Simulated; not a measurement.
# P4In2Ge4, r2SCAN: a self-consistent calculation at fixed positions

Program: an electronic-structure code (development build), plane waves with its own PAW datasets. The cell is a known structure type with other elements put in, then strained and with its atoms displaced. It was generated, and needn't be a real material.

## Input

Lengths are in Å, energies in eV and positions fractional. Keys for the starting density, mixing and convergence are left out.

```yaml
crystal:
  lattice:
    - [6.881155, -0.013081, 0.015807]
    - [-0.013081, 7.019288, 0.01393]
    - [0.009448, 0.008326, 4.133162]
  atoms:
    - { symbol: P, position: [0.184495, 0.684522, 0.525206] }
    - { symbol: P, position: [0.335257, 0.172002, 0.464122] }
    - { symbol: P, position: [0.822888, 0.319518, 0.522137] }
    - { symbol: P, position: [0.679256, 0.81368, 0.446904] }
    - { symbol: In, position: [0.034528, 0.009887, 0.01994] }
    - { symbol: In, position: [0.476, 0.521775, 0.01791] }
    - { symbol: Ge, position: [0.400351, 0.883651, 0.998725] }
    - { symbol: Ge, position: [0.144513, 0.395659, 0.957595] }
    - { symbol: Ge, position: [0.627895, 0.153328, 0.026315] }
    - { symbol: Ge, position: [0.849305, 0.657042, 0.995434] }
kpoints:
  mp_grid: { grid: [3, 3, 4], shift: [0.5, 0.5, 0.0] }
magnetization:
  spin_polarized: false
scf:
  occupations: { method: fermi_dirac }
  lower_state_search: "off"
hamiltonian:
  pseudopotentials: { kind: paw }
  xc: r2scan
total_charge: 2
basis:
  ecutwfc: 500
```

## Result

- Free energy: -31483.6944 eV per cell, -3148.3694 eV per atom (its zero depends on the PAW datasets)
- Energy extrapolated to zero smearing: -31483.6146 eV per cell
- Valence electrons: 100
- k-points at the start of the run: 19
- Spin: not polarised

Electrons near each atom are the smooth valence density's integral over a sphere (radii in Å: P 1.39, In 1.40, Ge 1.40). The spheres may overlap, only waves up to 11 Å⁻¹ are summed, and the values aren't ionic charges.

| Atom | Electrons |
|---|---|
| P 1 | 3.99 |
| P 2 | 4.01 |
| P 3 | 3.92 |
| P 4 | 4.08 |
| In 5 | 11.28 |
| In 6 | 11.47 |
| Ge 7 | 12.80 |
| Ge 8 | 12.70 |
| Ge 9 | 12.72 |
| Ge 10 | 12.67 |

Long-wave Fourier components of the smooth valence density, as its integral over the cell times exp(-iG·r), in electrons:

| h k l | d, Å | Re | Im |
|---|---|---|---|
| 0 1 0 | 7.019 | -0.13 | 1.96 |
| 1 0 0 | 6.881 | -4.43 | -2.08 |
| 1 -1 0 | 4.923 | -2.18 | 1.16 |
| 1 1 0 | 4.904 | -5.76 | 0.65 |
| 0 0 1 | 4.133 | 51.7 | -1.45 |
| 0 1 1 | 3.568 | 0.14 | -2.57 |
| 0 1 -1 | 3.555 | -0.31 | 5.90 |
| 1 0 1 | 3.550 | -0.16 | 2.53 |
| 1 0 -1 | 3.536 | -6.40 | -5.08 |
| 0 2 0 | 3.510 | 6.81 | -2.45 |
| 2 0 0 | 3.441 | 7.31 | -1.40 |
| 1 1 1 | 3.170 | -2.07 | -2.79 |
| 1 -1 1 | 3.166 | -1.65 | -0.44 |
| 1 -1 -1 | 3.165 | 3.14 | 2.43 |

This state isn't known to be the ground state.
